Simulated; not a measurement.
# Cu2F8Na4, PBE: a self-consistent calculation at fixed positions

Program: an electronic-structure code (development build), plane waves with its own PAW datasets. The cell is strained, with displaced atoms. It was generated, and needn't be a real material.

## Input

Lengths are in Å, energies in eV and positions fractional. Keys for the starting density, mixing and convergence are left out.

```yaml
crystal:
  lattice:
    - [3.376168, -0.023669, -0.069663]
    - [-0.067885, 9.074079, 0.167725]
    - [-0.37151, 0.102128, 5.608569]
  atoms:
    - { symbol: Cu, position: [0.973357, 0.002459, 0.980761] }
    - { symbol: Cu, position: [0.008444, 0.50098, 0.477831] }
    - { symbol: F, position: [0.526302, 0.442901, 0.232551] }
    - { symbol: F, position: [0.434928, 0.932245, 0.23946] }
    - { symbol: F, position: [0.45361, 0.549178, 0.741658] }
    - { symbol: F, position: [0.624654, 0.059534, 0.781582] }
    - { symbol: Na, position: [0.491117, 0.178862, 0.465594] }
    - { symbol: Na, position: [0.527108, 0.706415, 0.081189] }
    - { symbol: Na, position: [0.472845, 0.821949, 0.581371] }
    - { symbol: Na, position: [0.554791, 0.310573, 0.914608] }
    - { symbol: F, position: [0.993018, 0.179694, 0.064749] }
    - { symbol: F, position: [0.940175, 0.674324, 0.346331] }
    - { symbol: F, position: [0.003399, 0.809472, 0.892978] }
    - { symbol: F, position: [0.946661, 0.313469, 0.618829] }
kpoints:
  mp_grid: { grid: [5, 2, 3], shift: [0.0, 0.5, 0.5] }
magnetization:
  spin_polarized: false
scf:
  occupations: { method: fermi_dirac }
  lower_state_search: "off"
hamiltonian:
  pseudopotentials: { kind: paw }
  xc: pbe
basis:
  ecutwfc: 420
```

## Result

- Free energy: -25668.7133 eV per cell, -1833.4795 eV per atom (its zero depends on the PAW datasets)
- Energy extrapolated to zero smearing: -25668.5796 eV per cell
- Valence electrons: 130
- k-points at the start of the run: 15
- Spin: not polarised

Electrons near each atom are the smooth valence density's integral over a sphere (radii in Å: Cu 1.40, F 0.96, Na 1.40). The spheres may overlap, only waves up to 11 Å⁻¹ are summed, and the values aren't ionic charges.

| Atom | Electrons |
|---|---|
| Cu 1 | 20.44 |
| Cu 2 | 19.17 |
| F 3 | 6.67 |
| F 4 | 6.70 |
| F 5 | 6.67 |
| F 6 | 6.88 |
| Na 7 | 8.47 |
| Na 8 | 8.70 |
| Na 9 | 8.36 |
| Na 10 | 8.61 |
| F 11 | 6.82 |
| F 12 | 6.80 |
| F 13 | 6.75 |
| F 14 | 6.75 |

Long-wave Fourier components of the smooth valence density, as the integral over the cell of the density times exp(-iG·r), in electrons:

| h k l | d, Å | Re | Im |
|---|---|---|---|
| 0 1 0 | 9.069 | 1.10 | 0.09 |
| 0 0 1 | 5.597 | 3.95 | 2.48 |
| 0 1 1 | 4.841 | 37.8 | 6.28 |
| 0 1 -1 | 4.688 | 25.8 | -5.20 |
| 0 2 0 | 4.535 | 13.5 | 0.42 |
| 0 2 1 | 3.587 | -5.56 | -1.71 |
| 0 2 -1 | 3.463 | 1.51 | 1.52 |
| 1 0 0 | 3.364 | 4.34 | 8.94 |
| 1 -1 0 | 3.166 | -5.13 | 3.14 |
| 1 1 0 | 3.142 | 5.24 | 1.11 |
| 0 3 0 | 3.023 | -3.73 | -2.00 |
| 1 0 -1 | 3.000 | 5.59 | 5.95 |
| 1 -1 -1 | 2.874 | 49.1 | 3.68 |
| 1 1 -1 | 2.823 | 50.1 | -8.31 |

This state isn't known to be the ground state.
